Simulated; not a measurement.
# Cu5Er, r2SCAN: a self-consistent calculation at fixed positions

Program: an electronic-structure code (development build), plane waves with its own PAW datasets. The cell matches entry 1524136 of the Crystallography Open Database, at 1.038 times its volume per atom.

## Input

Lengths are in Å, energies in eV and positions fractional. Keys for the starting density, mixing and convergence are left out.

```yaml
crystal:
  lattice:
    - [0.0, 3.54489799, 3.54489799]
    - [3.54489799, 0.0, 3.54489799]
    - [3.54489799, 3.54489799, 0.0]
  atoms:
    - { symbol: Cu, position: [0.625, 0.625, 0.625], spin: 1.0 }
    - { symbol: Cu, position: [0.125, 0.625, 0.625], spin: 1.0 }
    - { symbol: Cu, position: [0.625, 0.625, 0.125], spin: 1.0 }
    - { symbol: Cu, position: [0.625, 0.125, 0.625], spin: 1.0 }
    - { symbol: Cu, position: [0.25, 0.25, 0.25], spin: 1.0 }
    - { symbol: Er, position: [0.0, 0.0, 0.0], spin: 3.0 }
kpoints:
  mp_grid: { grid: [5, 5, 5], shift: [0.0, 0.0, 0.0] }
magnetization:
  spin_polarized: true
scf:
  occupations: { method: fermi_dirac }
hamiltonian:
  pseudopotentials: { kind: paw }
  xc: r2scan
basis:
  ecutwfc: 500
```

## Result

- Free energy: -45256.6840 eV per cell, -7542.7807 eV per atom (its zero depends on the PAW datasets)
- Energy extrapolated to zero smearing: -45256.5917 eV per cell
- Valence electrons: 117
- k-points at the start of the run: 63 (the crystal's symmetry wasn't imposed)
- Spin: collinear
- Total spin moment of the cell: about 3.1 μB

Electrons near each atom are the smooth valence density's integral over a sphere (radii in Å: Cu 1.40, Er 1.40). The spheres may overlap, only waves up to 11 Å⁻¹ are summed, and the values aren't ionic charges. The spin moments are the program's own, from other spheres that don't overlap.

| Atom | Electrons | Spin moment, μB |
|---|---|---|
| Cu 1 | 18.67 | 0.02 |
| Cu 2 | 18.67 | 0.02 |
| Cu 3 | 18.67 | 0.01 |
| Cu 4 | 18.67 | 0.02 |
| Cu 5 | 18.15 | 0.01 |
| Er 6 | 19.74 | 2.95 |

Long-wave Fourier components of the smooth valence density, as its integral over the cell times exp(-iG·r), in electrons:

| h k l | d, Å | Re | Im |
|---|---|---|---|
| 0 1 0 | 4.093 | -6.09 | 6.76 |
| 1 0 0 | 4.093 | -6.09 | 6.76 |
| 0 0 1 | 4.093 | -6.09 | 6.76 |
| 1 1 1 | 4.093 | -6.09 | -6.76 |
| 1 1 0 | 3.545 | 0.22 | 0.00 |
| 0 1 1 | 3.545 | 0.22 | 0.00 |
| 1 0 1 | 3.545 | 0.22 | 0.00 |
| 1 -1 0 | 2.507 | 25.9 | 0.00 |
| 0 1 -1 | 2.507 | 25.9 | 0.00 |
| 1 0 -1 | 2.507 | 25.9 | 0.00 |
| 1 2 1 | 2.507 | 25.9 | 0.00 |
| 2 1 1 | 2.507 | 25.9 | 0.00 |
| 1 1 2 | 2.507 | 25.9 | 0.00 |
| 1 2 0 | 2.138 | 27.8 | 28.8 |

This state isn't known to be the ground state. An open f shell has many self-consistent states, and a run often ends in a higher one.
